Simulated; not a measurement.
# Ni3Ta, PBE: a self-consistent calculation at fixed positions

Program: an electronic-structure code (development build), plane waves with its own PAW datasets. The cell is a known structure type with other elements put in, at an estimated volume. It was generated, and needn't be a real material.

## Input

Lengths are in Å, energies in eV and positions fractional. Keys for the starting density, mixing and convergence are left out.

```yaml
crystal:
  lattice:
    - [0.0, 3.405269, 0.0]
    - [3.405269, 0.0, 0.0]
    - [1.702635, 1.702635, -4.016241]
  atoms:
    - { symbol: Ni, position: [0.5, 0.5, 0.0], spin: 1.22, spin_axis: [0.86324, -0.50322, -0.03983] }
    - { symbol: Ta, position: [0.0, 0.0, 0.0] }
    - { symbol: Ni, position: [0.75, 0.25, 0.5], spin: 1.22, spin_axis: [-0.45131, 0.28631, -0.84519] }
    - { symbol: Ni, position: [0.25, 0.75, 0.5], spin: 1.22, spin_axis: [-0.41193, 0.21691, 0.88502] }
kpoints:
  mp_grid: { grid: [6, 6, 5], shift: [0.0, 0.0, 0.0] }
magnetization:
  noncollinear: true
  spin_orbit: false
scf:
  occupations: { method: fermi_dirac, width: 0.0843 }
hamiltonian:
  pseudopotentials: { kind: paw }
  xc: pbe
basis:
  ecutwfc: 420
```

## Result

The moments were held by a constraint that the input above leaves out: spin_locking {"lock_directions": true}.

- Free energy: -27452.3735 eV per cell, -6863.0934 eV per atom (its zero depends on the PAW datasets)
- Energy extrapolated to zero smearing: -27452.3527 eV per cell
- Valence electrons: 67
- k-points at the start of the run: 55
- Spin: spinor wavefunctions, with every site's spin moment under 0.01 μB

Electrons near each atom are the smooth valence density's integral over a sphere (radii in Å: Ni 1.38, Ta 1.40). The spheres may overlap, only waves up to 11 Å⁻¹ are summed, and the values aren't ionic charges.

| Atom | Electrons |
|---|---|
| Ni 1 | 18.44 |
| Ta 2 | 11.64 |
| Ni 3 | 18.14 |
| Ni 4 | 18.14 |

Long-wave Fourier components of the smooth valence density, as its integral over the cell times exp(-iG·r), in electrons:

| h k l | d, Å | Re | Im |
|---|---|---|---|
| 0 0 1 | 4.016 | -6.64 | 0.00 |
| 0 1 0 | 3.135 | -7.02 | 0.00 |
| 0 1 1 | 3.135 | -7.02 | 0.00 |
| 1 0 0 | 3.135 | -7.02 | 0.00 |
| 1 0 1 | 3.135 | -7.02 | 0.00 |
| 1 1 1 | 2.408 | -7.20 | 0.00 |
| 1 -1 0 | 2.408 | -7.20 | 0.00 |
| 0 1 2 | 2.105 | -7.09 | 0.00 |
| 1 0 2 | 2.105 | -7.09 | 0.00 |
| 0 1 -1 | 2.105 | -7.09 | 0.00 |
| 1 0 -1 | 2.105 | -7.09 | 0.00 |
| 1 1 2 | 2.065 | 35.8 | 0.00 |
| 1 1 0 | 2.065 | 35.8 | 0.00 |
| 1 -1 1 | 2.065 | 35.8 | 0.00 |
